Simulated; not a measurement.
# Cu2W2O8, PBE +U: a self-consistent calculation at fixed positions

Program: an electronic-structure code (development build), plane waves with its own PAW datasets. The cell matches entry 1008036 of the Crystallography Open Database, at 0.978 times its volume per atom.

## Input

Lengths are in Å, energies in eV and positions fractional. Keys for the starting density, mixing and convergence are left out.

```yaml
crystal:
  lattice:
    - [4.66180212, 0.0, 0.0]
    - [0.72615082, 5.74001012, 0.0]
    - [-0.20595152, -0.11265393, 4.83199899]
  atoms:
    - { symbol: Cu, position: [0.4962, 0.6621, 0.2362] }
    - { symbol: Cu, position: [0.5038, 0.3379, 0.7638] }
    - { symbol: W, position: [0.0166, 0.1745, 0.267] }
    - { symbol: W, position: [0.9834, 0.8255, 0.733] }
    - { symbol: O, position: [0.2481, 0.3556, 0.4171] }
    - { symbol: O, position: [0.7519, 0.6444, 0.5829] }
    - { symbol: O, position: [0.2243, 0.8769, 0.4324] }
    - { symbol: O, position: [0.7757, 0.1231, 0.5676] }
    - { symbol: O, position: [0.7293, 0.3859, 0.0956] }
    - { symbol: O, position: [0.2707, 0.6141, 0.9044] }
    - { symbol: O, position: [0.7845, 0.9036, 0.0512] }
    - { symbol: O, position: [0.2155, 0.0964, 0.9488] }
kpoints:
  mp_grid: { grid: [4, 3, 4], shift: [0.0, 0.5, 0.0] }
magnetization:
  spin_polarized: true
scf:
  occupations: { method: fermi_dirac }
hamiltonian:
  pseudopotentials: { kind: paw }
  xc: pbe
  hubbard:
    projectors: atomic
    sites:
      - { species: Cu, l: d, u_eff: 4.2 }
      - { species: W, l: d, u_eff: 2.86 }
basis:
  ecutwfc: 420
```

## Result

- Free energy: -38549.8742 eV per cell, -3212.4895 eV per atom (its zero depends on the PAW datasets)
- Energy extrapolated to zero smearing: -38549.8721 eV per cell
- Valence electrons: 114
- k-points at the start of the run: 26 (the crystal's symmetry wasn't imposed)
- Spin: collinear
- Total spin moment of the cell: about 0.0 μB

Electrons near each atom are the smooth valence density's integral over a sphere (radii in Å: Cu 1.40, W 1.40, O 0.95). The spheres may overlap, only waves up to 11 Å⁻¹ are summed, and the values aren't ionic charges. The spin moments are the program's own, from other spheres that don't overlap.

| Atom | Electrons | Spin moment, μB |
|---|---|---|
| Cu 1 | 19.01 | 0.62 |
| Cu 2 | 19.01 | -0.62 |
| W 3 | 13.81 | -0.01 |
| W 4 | 13.81 | 0.01 |
| O 5 | 5.83 | -0.04 |
| O 6 | 5.83 | 0.04 |
| O 7 | 5.83 | 0.04 |
| O 8 | 5.83 | -0.04 |
| O 9 | 5.77 | -0.01 |
| O 10 | 5.77 | 0.01 |
| O 11 | 5.75 | 0.00 |
| O 12 | 5.75 | 0.00 |

Long-wave Fourier components of the smooth valence density, as its integral over the cell times exp(-iG·r), in electrons:

| h k l | d, Å | Re | Im |
|---|---|---|---|
| 0 1 0 | 5.739 | -6.03 | 0.00 |
| 0 0 1 | 4.832 | 0.77 | 0.00 |
| 1 0 0 | 4.621 | -10.4 | 0.00 |
| 1 1 0 | 3.840 | 27.4 | 0.00 |
| 0 1 -1 | 3.739 | -10.0 | 0.00 |
| 0 1 1 | 3.654 | 6.42 | 0.00 |
| 1 0 -1 | 3.407 | -2.15 | 0.00 |
| 1 -1 0 | 3.399 | 27.7 | 0.00 |
| 1 0 1 | 3.276 | -7.46 | 0.00 |
| 1 1 -1 | 3.080 | 40.8 | 0.00 |
| 1 1 1 | 2.938 | -34.3 | 0.00 |
| 0 2 0 | 2.869 | -18.3 | 0.00 |
| 1 -1 -1 | 2.800 | -31.4 | 0.00 |
| 1 -1 1 | 2.760 | 33.5 | 0.00 |

This state isn't known to be the ground state.
